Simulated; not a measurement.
# BeK4As2, r2SCAN: a self-consistent calculation at fixed positions

Program: an electronic-structure code (development build), plane waves with its own PAW datasets. The cell is strained, with displaced atoms. It was generated, and needn't be a real material.

## Input

Lengths are in Å, energies in eV and positions fractional. Keys for the starting density, mixing and convergence are left out.

```yaml
crystal:
  lattice:
    - [3.008658, 5.034625, 0.029345]
    - [-2.847491, 4.941575, 0.0765]
    - [-0.125111, -3.232883, 8.675388]
  atoms:
    - { symbol: Be, position: [0.010717, 0.006921, 0.995289] }
    - { symbol: K, position: [0.369765, 0.382576, 0.131444] }
    - { symbol: K, position: [0.625861, 0.634181, 0.867233] }
    - { symbol: As, position: [0.100587, 0.072517, 0.238344] }
    - { symbol: As, position: [0.915571, 0.907339, 0.758478] }
    - { symbol: K, position: [0.190882, 0.221805, 0.61965] }
    - { symbol: K, position: [0.778684, 0.799107, 0.371316] }
kpoints:
  mp_grid: { grid: [4, 4, 2], shift: [0.5, 0.5, 0.0] }
magnetization:
  spin_polarized: false
scf:
  occupations: { method: fermi_dirac }
  lower_state_search: "off"
hamiltonian:
  pseudopotentials: { kind: paw }
  xc: r2scan
basis:
  ecutwfc: 500
```

## Result

- Free energy: -15996.2312 eV per cell, -2285.1759 eV per atom (its zero depends on the PAW datasets)
- Energy extrapolated to zero smearing: -15996.2310 eV per cell
- Valence electrons: 68
- k-points at the start of the run: 16
- Spin: not polarised

Electrons near each atom are the smooth valence density's integral over a sphere (radii in Å: Be 1.31, K 1.40, As 1.40). The spheres may overlap, only waves up to 11 Å⁻¹ are summed, and the values aren't ionic charges.

| Atom | Electrons |
|---|---|
| Be 1 | 1.97 |
| K 2 | 7.82 |
| K 3 | 7.82 |
| As 4 | 14.08 |
| As 5 | 14.10 |
| K 6 | 7.82 |
| K 7 | 7.82 |

Long-wave Fourier components of the smooth valence density, as its integral over the cell times exp(-iG·r), in electrons:

| h k l | d, Å | Re | Im |
|---|---|---|---|
| 0 0 1 | 8.708 | 2.99 | -0.22 |
| 1 0 0 | 5.021 | 17.3 | -0.98 |
| 0 1 0 | 4.913 | 17.4 | 1.67 |
| 1 1 -1 | 4.878 | 18.4 | 0.33 |
| 1 0 -1 | 4.773 | 5.68 | -1.83 |
| 1 1 0 | 4.691 | 0.73 | -0.30 |
| 0 1 -1 | 4.613 | 4.37 | 1.70 |
| 0 0 2 | 4.354 | -24.9 | -0.43 |
| 1 0 1 | 4.023 | -17.4 | 0.99 |
| 0 1 1 | 4.008 | -15.7 | -0.40 |
| 1 1 -2 | 3.922 | -13.3 | 0.35 |
| 1 0 -2 | 3.664 | 4.00 | 1.61 |
| 1 1 1 | 3.647 | 0.97 | -0.11 |
| 0 1 -2 | 3.560 | 2.89 | -2.74 |

This state isn't known to be the ground state.
